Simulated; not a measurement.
# F6Cs2MnK, PBE: a self-consistent calculation at fixed positions

Program: an electronic-structure code (development build), plane waves with its own PAW datasets. The cell matches entry 1522260 of the Crystallography Open Database, at 1.008 times its volume per atom.

## Input

Lengths are in Å, energies in eV and positions fractional. Keys for the starting density, mixing and convergence are left out.

```yaml
crystal:
  lattice:
    - [0.0, 6.141962, 0.0]
    - [6.141962, 0.0, 0.0]
    - [3.070981, 3.070981, -4.5022]
  atoms:
    - { symbol: F, position: [0.218, 0.218, 0.564] }
    - { symbol: F, position: [0.782, 0.782, 0.436] }
    - { symbol: F, position: [0.21, 0.21, 0.0] }
    - { symbol: F, position: [0.21, 0.79, 0.0] }
    - { symbol: F, position: [0.79, 0.79, 0.0] }
    - { symbol: F, position: [0.79, 0.21, 0.0] }
    - { symbol: Cs, position: [0.25, 0.75, 0.5] }
    - { symbol: Cs, position: [0.75, 0.25, 0.5] }
    - { symbol: Mn, position: [0.0, 0.0, 0.0] }
    - { symbol: K, position: [0.5, 0.5, 0.0] }
kpoints:
  mp_grid: { grid: [4, 4, 4], shift: [0.0, 0.0, 0.0] }
magnetization:
  spin_polarized: false
scf:
  occupations: { method: fermi_dirac }
  lower_state_search: "off"
hamiltonian:
  pseudopotentials: { kind: paw }
  xc: pbe
basis:
  ecutwfc: 420
```

## Result

- Free energy: -21636.9962 eV per cell, -2163.6996 eV per atom (its zero depends on the PAW datasets)
- Energy extrapolated to zero smearing: -21636.8092 eV per cell
- Valence electrons: 84
- k-points at the start of the run: 13
- Spin: not polarised

Electrons near each atom are the smooth valence density's integral over a sphere (radii in Å: F 0.96, Cs 1.40, Mn 1.40, K 1.40). The spheres may overlap, only waves up to 11 Å⁻¹ are summed, and the values aren't ionic charges.

| Atom | Electrons |
|---|---|
| F 1 | 6.70 |
| F 2 | 6.70 |
| F 3 | 6.75 |
| F 4 | 6.75 |
| F 5 | 6.75 |
| F 6 | 6.75 |
| Cs 7 | 6.71 |
| Cs 8 | 6.71 |
| Mn 9 | 16.07 |
| K 10 | 7.93 |

Long-wave Fourier components of the smooth valence density, as its integral over the cell times exp(-iG·r), in electrons:

| h k l | d, Å | Re | Im |
|---|---|---|---|
| 0 1 0 | 5.074 | 14.8 | 0.00 |
| 0 1 1 | 5.074 | 14.8 | 0.00 |
| 1 0 0 | 5.074 | 14.8 | 0.00 |
| 1 0 1 | 5.074 | 14.8 | 0.00 |
| 0 0 1 | 4.502 | 22.0 | 0.00 |
| 1 1 1 | 4.343 | 22.6 | 0.00 |
| 1 -1 0 | 4.343 | 22.6 | 0.00 |
| 1 1 0 | 3.126 | 13.2 | 0.00 |
| 1 1 2 | 3.126 | 13.2 | 0.00 |
| 1 -1 1 | 3.126 | 13.2 | 0.00 |
| 1 -1 -1 | 3.126 | 13.2 | 0.00 |
| 0 2 1 | 3.071 | 13.4 | 0.00 |
| 2 0 1 | 3.071 | 13.4 | 0.00 |
| 0 1 2 | 2.697 | 4.28 | 0.00 |

This state isn't known to be the ground state.
